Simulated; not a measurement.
# LaI2, r2SCAN: a self-consistent calculation at fixed positions

Program: an electronic-structure code (development build), plane waves with its own PAW datasets. The cell is strained, with displaced atoms. It was generated, and needn't be a real material.

## Input

Lengths are in Å, energies in eV and positions fractional. Keys for the starting density, mixing and convergence are left out.

```yaml
crystal:
  lattice:
    - [-0.070327, 4.158332, 0.042052]
    - [3.780742, -0.070327, 0.042085]
    - [1.780255, 1.969109, -7.419319]
  atoms:
    - { symbol: La, position: [0.031942, 0.037785, 0.999058] }
    - { symbol: I, position: [0.388639, 0.36083, 0.269391] }
    - { symbol: I, position: [0.633973, 0.629831, 0.723021] }
kpoints:
  mp_grid: { grid: [5, 5, 3], shift: [0.5, 0.5, 0.0] }
magnetization:
  spin_polarized: false
scf:
  occupations: { method: fermi_dirac }
  lower_state_search: "off"
hamiltonian:
  pseudopotentials: { kind: paw }
  xc: r2scan
basis:
  ecutwfc: 500
```

## Result

- Free energy: -21325.4470 eV per cell, -7108.4823 eV per atom (its zero depends on the PAW datasets)
- Energy extrapolated to zero smearing: -21325.4291 eV per cell
- Valence electrons: 45
- k-points at the start of the run: 38
- Spin: not polarised

Electrons near each atom are the smooth valence density's integral over a sphere (radii in Å: La 1.40, I 1.40). The spheres may overlap, only waves up to 11 Å⁻¹ are summed, and the values aren't ionic charges.

| Atom | Electrons |
|---|---|
| La 1 | 8.14 |
| I 2 | 15.13 |
| I 3 | 15.12 |

Long-wave Fourier components of the smooth valence density, as its integral over the cell times exp(-iG·r), in electrons:

| h k l | d, Å | Re | Im |
|---|---|---|---|
| 0 0 1 | 7.459 | 4.49 | -0.05 |
| 1 0 0 | 4.025 | -12.1 | 0.08 |
| 1 0 1 | 3.982 | -8.81 | -0.46 |
| 0 0 2 | 3.729 | -17.3 | -1.03 |
| 0 1 0 | 3.682 | -10.7 | -1.71 |
| 0 1 1 | 3.644 | -10.2 | -2.01 |
| 1 0 -1 | 3.222 | 21.4 | -2.54 |
| 1 0 2 | 3.157 | 23.0 | -1.26 |
| 0 1 -1 | 3.040 | 21.0 | -0.87 |
| 0 1 2 | 2.978 | 20.8 | 0.45 |
| 1 -1 0 | 2.847 | 22.6 | -1.80 |
| 1 1 1 | 2.747 | 21.4 | -1.69 |
| 1 -1 1 | 2.662 | -0.81 | 0.43 |
| 1 -1 -1 | 2.658 | 1.83 | 0.25 |

This state isn't known to be the ground state.
